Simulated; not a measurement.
# LiBa2OsO6, a composed functional: a self-consistent calculation at fixed positions

Program: an electronic-structure code (development build), plane waves with its own PAW datasets. The cell matches entry 1535156 of the Crystallography Open Database, at 1.013 times its volume per atom.

## Input

Lengths are in Å, energies in eV and positions fractional. Keys for the starting density, mixing and convergence are left out.

```yaml
crystal:
  lattice:
    - [0.0, 4.070352, 4.070352]
    - [4.070352, 0.0, 4.070352]
    - [4.070352, 4.070352, 0.0]
  atoms:
    - { symbol: Li, position: [0.5, 0.5, 0.5] }
    - { symbol: Ba, position: [0.25, 0.25, 0.25] }
    - { symbol: Ba, position: [0.75, 0.75, 0.75] }
    - { symbol: Os, position: [0.0, 0.0, 0.0] }
    - { symbol: O, position: [0.767, 0.233, 0.233] }
    - { symbol: O, position: [0.233, 0.767, 0.233] }
    - { symbol: O, position: [0.233, 0.767, 0.767] }
    - { symbol: O, position: [0.767, 0.233, 0.767] }
    - { symbol: O, position: [0.233, 0.233, 0.767] }
    - { symbol: O, position: [0.767, 0.767, 0.233] }
kpoints:
  mp_grid: { grid: [4, 4, 4], shift: [0.0, 0.0, 0.0] }
magnetization:
  spin_polarized: false
scf:
  occupations: { method: fermi_dirac }
  lower_state_search: "off"
hamiltonian:
  pseudopotentials: { kind: paw }
  xc: { exchange: { pbe: 0.17, rpbe: 0.83 }, correlation: pbe }
basis:
  ecutwfc: 420
```

## Result

- Free energy: -26934.8156 eV per cell, -2693.4816 eV per atom (its zero depends on the PAW datasets)
- Energy extrapolated to zero smearing: -26934.7377 eV per cell
- Valence electrons: 75
- k-points at the start of the run: 8
- Spin: not polarised

Electrons near each atom are the smooth valence density's integral over a sphere (radii in Å: Li 1.40, Ba 1.40, Os 1.40, O 0.95). The spheres may overlap, only waves up to 11 Å⁻¹ are summed, and the values aren't ionic charges.

| Atom | Electrons |
|---|---|
| Li 1 | 3.01 |
| Ba 2 | 7.39 |
| Ba 3 | 7.39 |
| Os 4 | 16.06 |
| O 5 | 5.70 |
| O 6 | 5.70 |
| O 7 | 5.70 |
| O 8 | 5.70 |
| O 9 | 5.70 |
| O 10 | 5.70 |

Long-wave Fourier components of the smooth valence density, as its integral over the cell times exp(-iG·r), in electrons:

| h k l | d, Å | Re | Im |
|---|---|---|---|
| 0 0 1 | 4.700 | 13.2 | 0.00 |
| 0 1 0 | 4.700 | 13.2 | 0.00 |
| 1 0 0 | 4.700 | 13.2 | 0.00 |
| 1 1 1 | 4.700 | 13.2 | 0.00 |
| 0 1 1 | 4.070 | 13.3 | 0.00 |
| 1 0 1 | 4.070 | 13.3 | 0.00 |
| 1 1 0 | 4.070 | 13.3 | 0.00 |
| 0 1 -1 | 2.878 | 8.20 | 0.00 |
| 1 0 -1 | 2.878 | 8.20 | 0.00 |
| 1 1 2 | 2.878 | 8.20 | 0.00 |
| 1 2 1 | 2.878 | 8.20 | 0.00 |
| 1 -1 0 | 2.878 | 8.20 | 0.00 |
| 2 1 1 | 2.878 | 8.20 | 0.00 |
| 0 1 2 | 2.454 | 4.52 | 0.00 |

This state isn't known to be the ground state.
